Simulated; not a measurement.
# NiMn3N, HSE06: a self-consistent calculation at fixed positions

Program: an electronic-structure code (development build), plane waves with its own PAW datasets. The cell is strained, with displaced atoms. It was generated, and needn't be a real material.

## Input

Lengths are in Å, energies in eV and positions fractional. Keys for the starting density, mixing and convergence are left out.

```yaml
crystal:
  lattice:
    - [3.798384, 0.003388, -0.020481]
    - [0.003388, 3.788783, -0.008116]
    - [-0.020481, -0.008116, 3.758717]
  atoms:
    - { symbol: Ni, position: [0.991235, 0.010083, 0.017486], spin: 2.0 }
    - { symbol: Mn, position: [0.005609, 0.498989, 0.475456], spin: -4.5 }
    - { symbol: Mn, position: [0.491621, 0.983329, 0.49233], spin: 4.5 }
    - { symbol: Mn, position: [0.500166, 0.536478, 0.982452], spin: -4.5 }
    - { symbol: "N", position: [0.482395, 0.495865, 0.503935] }
kpoints:
  mp_grid: { grid: [5, 5, 5], shift: [0, 0, 0] }
magnetization:
  spin_polarized: true
scf:
  occupations: { method: fermi_dirac }
hamiltonian:
  pseudopotentials: { kind: paw }
  xc: hse06
basis:
  ecutwfc: 420
```

## Result

- Free energy: -17915.8231 eV per cell, -3583.1646 eV per atom (its zero depends on the PAW datasets)
- Energy extrapolated to zero smearing: -17915.7987 eV per cell
- Valence electrons: 68
- k-points at the start of the run: 63
- Spin: collinear
- Total spin moment of the cell: about -3.8 μB

Electrons near each atom are the smooth valence density's integral over a sphere (radii in Å: Ni 1.38, Mn 1.40, N 1.02). The spheres may overlap, only waves up to 11 Å⁻¹ are summed, and the values aren't ionic charges. The spin moments are the program's own, from other spheres that don't overlap.

| Atom | Electrons | Spin moment, μB |
|---|---|---|
| Ni 1 | 17.85 | -0.29 |
| Mn 2 | 15.19 | -3.10 |
| Mn 3 | 15.19 | 3.16 |
| Mn 4 | 15.26 | -3.07 |
| N 5 | 5.48 | 0.03 |

Long-wave Fourier components of the smooth valence density, as the integral over the cell of the density times exp(-iG·r), in electrons:

| h k l | d, Å | Re | Im |
|---|---|---|---|
| 1 0 0 | 3.798 | -0.50 | -0.63 |
| 0 1 0 | 3.789 | -0.33 | 2.78 |
| 0 0 1 | 3.759 | -0.49 | -2.63 |
| 1 0 -1 | 2.686 | 6.39 | 5.53 |
| 1 1 0 | 2.685 | 6.22 | -3.11 |
| 1 -1 0 | 2.680 | 6.04 | 4.90 |
| 0 1 -1 | 2.674 | 6.81 | 2.03 |
| 0 1 1 | 2.663 | 6.21 | -1.03 |
| 1 0 1 | 2.657 | 6.37 | -1.67 |
| 1 1 -1 | 2.196 | 32.7 | -2.59 |
| 1 -1 -1 | 2.187 | 32.8 | 0.81 |
| 1 -1 1 | 2.177 | 32.7 | 3.52 |
| 1 1 1 | 2.174 | 32.8 | 0.11 |
| 2 0 0 | 1.899 | 33.2 | 1.77 |

This state isn't known to be the ground state.
